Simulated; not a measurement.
# KF3Co, a composed functional: a self-consistent calculation at fixed positions

Program: an electronic-structure code (development build), plane waves with its own PAW datasets. The cell is strained, with displaced atoms. It was generated, and needn't be a real material.

## Input

Lengths are in Å, energies in eV and positions fractional. Keys for the starting density, mixing and convergence are left out.

```yaml
crystal:
  lattice:
    - [4.028197, 0.004434, 0.016486]
    - [0.004434, 3.983391, -0.036215]
    - [0.016486, -0.036215, 4.006323]
  atoms:
    - { symbol: K, position: [0.973894, 0.951413, 0.970407] }
    - { symbol: F, position: [0.033379, 0.522084, 0.47923] }
    - { symbol: F, position: [0.516998, 0.98915, 0.544969] }
    - { symbol: F, position: [0.459956, 0.49511, 0.994655] }
    - { symbol: Co, position: [0.514616, 0.529266, 0.526522], spin: 3.0 }
kpoints:
  mp_grid: { grid: [5, 5, 5], shift: [0, 0, 0] }
magnetization:
  spin_polarized: true
scf:
  occupations: { method: fermi_dirac }
hamiltonian:
  pseudopotentials: { kind: paw }
  xc:
    exchange: pbe
    correlation: pbe
    exx: { coeff: 0.141, omega: 0.106 }
basis:
  ecutwfc: 420
```

## Result

- Free energy: -9091.2477 eV per cell, -1818.2495 eV per atom (its zero depends on the PAW datasets)
- Energy extrapolated to zero smearing: -9091.2477 eV per cell
- Valence electrons: 47
- k-points at the start of the run: 63
- Spin: collinear
- Total spin moment of the cell: about 3.0 μB

Electrons near each atom are the smooth valence density's integral over a sphere (radii in Å: K 1.40, F 0.96, Co 1.39). The spheres may overlap, only waves up to 11 Å⁻¹ are summed, and the values aren't ionic charges. The spin moments are the program's own, from other spheres that don't overlap.

| Atom | Electrons | Spin moment, μB |
|---|---|---|
| K 1 | 7.89 | 0.00 |
| F 2 | 6.77 | 0.07 |
| F 3 | 6.80 | 0.07 |
| F 4 | 6.78 | 0.07 |
| Co 5 | 16.84 | 2.49 |

Long-wave Fourier components of the smooth valence density, as its integral over the cell times exp(-iG·r), in electrons:

| h k l | d, Å | Re | Im |
|---|---|---|---|
| 1 0 0 | 4.028 | -13.8 | 0.12 |
| 0 0 1 | 4.006 | -13.5 | 4.61 |
| 0 1 0 | 3.983 | -13.8 | 5.52 |
| 1 0 1 | 2.852 | 10.7 | -4.60 |
| 0 1 -1 | 2.850 | 11.6 | -2.91 |
| 1 1 0 | 2.836 | 10.7 | 2.40 |
| 1 -1 0 | 2.829 | 11.3 | 2.93 |
| 1 0 -1 | 2.829 | 11.8 | 2.37 |
| 0 1 1 | 2.799 | 10.3 | -1.17 |
| 1 -1 1 | 2.331 | 6.36 | 0.37 |
| 1 1 -1 | 2.322 | 6.05 | 2.36 |
| 1 1 1 | 2.307 | 6.52 | 5.88 |
| 1 -1 -1 | 2.291 | 6.76 | -3.51 |
| 2 0 0 | 2.014 | 23.5 | -1.39 |

This state isn't known to be the ground state.
